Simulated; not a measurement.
# Ge4Tb4Au4, a composed functional: a self-consistent calculation at fixed positions

Program: an electronic-structure code (development build), plane waves with its own PAW datasets. The cell is a slab in vacuum. It was generated, and needn't be a real material.

## Input

Lengths are in Å, energies in eV and positions fractional. Keys for the starting density, mixing and convergence are left out.

```yaml
crystal:
  lattice:
    - [4.489605, 0.0, 0.0]
    - [2.319195, 3.871008, 0.0]
    - [0.0, 0.0, 29.59738599]
  atoms:
    - { symbol: Ge, position: [0.079784, 0.080637, 0.28718752] }
    - { symbol: Ge, position: [0.445897, 0.397978, 0.41006815] }
    - { symbol: Ge, position: [0.774482, 0.723453, 0.5318595] }
    - { symbol: Ge, position: [0.110495, 0.068648, 0.65218336] }
    - { symbol: Tb, position: [0.754609, 0.741693, 0.35060248] }
    - { symbol: Tb, position: [0.078184, 0.090091, 0.47133914] }
    - { symbol: Tb, position: [0.428206, 0.418105, 0.59004391] }
    - { symbol: Tb, position: [0.785022, 0.729342, 0.71281248] }
    - { symbol: Au, position: [0.417575, 0.403546, 0.31920358] }
    - { symbol: Au, position: [0.769031, 0.737325, 0.44092406] }
    - { symbol: Au, position: [0.102163, 0.06201, 0.56057062] }
    - { symbol: Au, position: [0.425359, 0.415176, 0.68495663] }
kpoints:
  mp_grid: { grid: [5, 5, 1], shift: [0.5, 0.0, 0.0] }
magnetization:
  spin_polarized: false
scf:
  occupations: { method: fermi_dirac }
hamiltonian:
  pseudopotentials: { kind: paw }
  xc: { exchange: pbe, correlation: pbe }
efield:
  axis: 3
  dipole_correction: true
basis:
  ecutwfc: 420
```

## Result

- Free energy: -109535.6591 eV per cell, -9127.9716 eV per atom (its zero depends on the PAW datasets)
- Energy extrapolated to zero smearing: -109534.0066 eV per cell
- Valence electrons: 208
- k-points at the start of the run: 13
- Spin: not polarised

Electrons near each atom are the smooth valence density's integral over a sphere (radii in Å: Ge 1.40, Tb 1.40, Au 1.40). The spheres may overlap, only waves up to 11 Å⁻¹ are summed, and the values aren't ionic charges.

| Atom | Electrons |
|---|---|
| Ge 1 | 12.69 |
| Ge 2 | 12.99 |
| Ge 3 | 13.04 |
| Ge 4 | 12.98 |
| Tb 5 | 17.14 |
| Tb 6 | 17.17 |
| Tb 7 | 17.13 |
| Tb 8 | 17.06 |
| Au 9 | 18.02 |
| Au 10 | 18.18 |
| Au 11 | 18.20 |
| Au 12 | 18.12 |

Long-wave Fourier components of the smooth valence density, as the integral over the cell of the density times exp(-iG·r), in electrons:

| h k l | d, Å | Re | Im |
|---|---|---|---|
| 0 0 1 | 29.597 | -137 | 3.37 |
| 0 0 2 | 14.799 | 7.20 | -0.29 |
| 0 0 3 | 9.866 | 46.7 | -3.84 |
| 0 0 4 | 7.399 | -5.23 | 0.81 |
| 0 0 5 | 5.920 | -35.0 | 5.77 |
| 0 0 6 | 4.933 | 8.84 | -4.87 |
| 0 0 7 | 4.228 | 44.2 | -5.31 |
| 1 1 0 | 3.916 | -0.26 | 3.19 |
| 1 1 1 | 3.882 | 0.10 | 5.95 |
| 1 1 -1 | 3.882 | 0.72 | 0.22 |
| 0 1 0 | 3.871 | -5.80 | 1.02 |
| 1 0 0 | 3.851 | 0.62 | 1.72 |
| 0 1 1 | 3.838 | -1.05 | -3.20 |
| 0 1 -1 | 3.838 | -0.11 | 0.39 |

This state isn't known to be the ground state. Spin polarisation was switched off, and a magnetic state may lie much lower.
